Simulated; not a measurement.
# Rb2Cl2O8, a composed functional: a self-consistent calculation at fixed positions

Program: an electronic-structure code (development build), plane waves with its own PAW datasets. The cell is a slab in vacuum. It was generated, and needn't be a real material.

## Input

Lengths are in Å, energies in eV and positions fractional. Keys for the starting density, mixing and convergence are left out.

```yaml
crystal:
  lattice:
    - [9.686579, 0.0, 0.0]
    - [-1.627107, 5.164116, 0.0]
    - [0.0, 0.0, 17.505859]
  atoms:
    - { symbol: Rb, position: [0.822391, 0.336939, 0.091037] }
    - { symbol: Rb, position: [0.248284, 0.080834, 0.236463] }
    - { symbol: Cl, position: [0.084676, 0.949091, 0.019199] }
    - { symbol: Cl, position: [0.541759, 0.738337, 0.163599] }
    - { symbol: O, position: [0.26563, 0.072712, 0.053129] }
    - { symbol: O, position: [0.705339, 0.762211, 0.173771] }
    - { symbol: O, position: [0.486516, 0.402207, 0.11548] }
    - { symbol: O, position: [0.928518, 0.222429, 0.247204] }
    - { symbol: O, position: [0.981911, 0.946068, 0.108689] }
    - { symbol: O, position: [0.440171, 0.683643, 0.237236] }
    - { symbol: O, position: [0.503714, 0.96589, 0.102632] }
    - { symbol: O, position: [0.94539, 0.723594, 0.227914] }
kpoints:
  mp_grid: { grid: [2, 4, 1], shift: [0.0, 0.0, 0.0] }
magnetization:
  spin_polarized: false
scf:
  occupations: { method: fermi_dirac, width: 0.0363 }
  lower_state_search: "off"
hamiltonian:
  pseudopotentials: { kind: paw }
  xc: { exchange: r2scan, correlation: pbe }
basis:
  ecutwfc: 500
```

## Result

- Free energy: -13242.1084 eV per cell, -1103.5090 eV per atom (its zero depends on the PAW datasets)
- Energy extrapolated to zero smearing: -13242.0771 eV per cell
- Valence electrons: 80
- k-points at the start of the run: 6
- Spin: not polarised

Electrons near each atom are the smooth valence density's integral over a sphere (radii in Å: Rb 1.40, Cl 1.28, O 0.95). The spheres may overlap, only waves up to 11 Å⁻¹ are summed, and the values aren't ionic charges.

| Atom | Electrons |
|---|---|
| Rb 1 | 7.45 |
| Rb 2 | 7.45 |
| Cl 3 | 6.29 |
| Cl 4 | 7.59 |
| O 5 | 5.40 |
| O 6 | 5.67 |
| O 7 | 5.36 |
| O 8 | 5.15 |
| O 9 | 5.37 |
| O 10 | 5.67 |
| O 11 | 5.46 |
| O 12 | 5.15 |

Long-wave Fourier components of the smooth valence density, as its integral over the cell times exp(-iG·r), in electrons:

| h k l | d, Å | Re | Im |
|---|---|---|---|
| 0 0 1 | 17.506 | 42.0 | -56.5 |
| 1 0 0 | 9.239 | 0.25 | 0.10 |
| 0 0 2 | 8.753 | -13.9 | -44.0 |
| 1 0 1 | 8.171 | 2.32 | 2.55 |
| 1 0 -1 | 8.171 | -3.13 | -2.19 |
| 1 0 2 | 6.354 | 9.39 | 3.49 |
| 1 0 -2 | 6.354 | -3.91 | -10.7 |
| 0 0 3 | 5.835 | -17.1 | -5.15 |
| 1 -1 0 | 5.226 | 13.4 | -6.00 |
| 0 1 0 | 5.164 | 16.0 | 5.72 |
| 1 -1 1 | 5.008 | 8.05 | -18.2 |
| 1 -1 -1 | 5.008 | 5.64 | 1.10 |
| 0 1 1 | 4.953 | 18.6 | -6.78 |
| 0 1 -1 | 4.953 | 4.75 | 7.80 |

This state isn't known to be the ground state.
